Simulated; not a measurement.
# La2F6, Hartree-Fock: a self-consistent calculation at fixed positions

Program: an electronic-structure code (development build), plane waves with its own PAW datasets. The cell is strained, with displaced atoms. It was generated, and needn't be a real material.

## Input

Lengths are in Å, energies in eV and positions fractional. Keys for the starting density, mixing and convergence are left out.

```yaml
crystal:
  lattice:
    - [2.075826, 3.588044, 0.01685]
    - [-2.057348, 3.577376, 0.028839]
    - [-0.021255, 0.046768, 7.32876]
  atoms:
    - { symbol: La, position: [0.330679, 0.343075, 0.247482] }
    - { symbol: La, position: [0.669549, 0.642555, 0.747653] }
    - { symbol: F, position: [0.022217, 0.007007, 0.257464] }
    - { symbol: F, position: [0.973806, 0.028039, 0.771627] }
    - { symbol: F, position: [0.334633, 0.332649, 0.564474] }
    - { symbol: F, position: [0.658003, 0.69167, 0.078205] }
    - { symbol: F, position: [0.377466, 0.313075, 0.910072] }
    - { symbol: F, position: [0.665606, 0.651956, 0.421315] }
kpoints:
  mp_grid: { grid: [3, 3, 2], shift: [0, 0, 0] }
magnetization:
  spin_polarized: false
scf:
  occupations: { method: fermi_dirac }
hamiltonian:
  pseudopotentials: { kind: paw }
  xc: hf
basis:
  ecutwfc: 420
```

## Result

The hybrid ran on the mesh above. Its free energy and density were then corrected to a 5×5×3 mesh, by adding the change that a PBE run showed between the two meshes.

- Free energy: -17176.0483 eV per cell, -2147.0060 eV per atom (its zero depends on the PAW datasets)
- Valence electrons: 64
- k-points at the start of the run: 10
- Spin: not polarised

Electrons near each atom are the smooth valence density's integral over a sphere (radii in Å: La 1.40, F 0.96). The spheres may overlap, only waves up to 11 Å⁻¹ are summed, and the values aren't ionic charges.

| Atom | Electrons |
|---|---|
| La 1 | 7.92 |
| La 2 | 7.94 |
| F 3 | 6.91 |
| F 4 | 6.91 |
| F 5 | 6.88 |
| F 6 | 6.87 |
| F 7 | 6.88 |
| F 8 | 6.88 |

Long-wave Fourier components of the smooth valence density, as its integral over the cell times exp(-iG·r), in electrons:

| h k l | d, Å | Re | Im |
|---|---|---|---|
| 0 0 1 | 7.328 | 0.12 | -0.18 |
| 0 0 2 | 3.664 | -8.75 | 3.04 |
| 1 0 0 | 3.588 | -6.82 | 1.02 |
| 1 1 0 | 3.583 | -3.57 | -0.90 |
| 0 1 0 | 3.572 | -4.99 | -1.85 |
| 1 1 1 | 3.235 | -2.15 | 1.50 |
| 0 1 1 | 3.225 | 5.72 | 0.27 |
| 1 0 1 | 3.224 | -1.17 | 0.53 |
| 1 0 -1 | 3.221 | 0.10 | 1.68 |
| 1 1 -1 | 3.202 | 3.17 | -0.23 |
| 0 1 -1 | 3.197 | -0.99 | 0.68 |
| 1 1 2 | 2.578 | -13.4 | 4.16 |
| 0 1 2 | 2.572 | -9.92 | 2.16 |
| 1 0 2 | 2.565 | -13.6 | 0.79 |

This state isn't known to be the ground state.
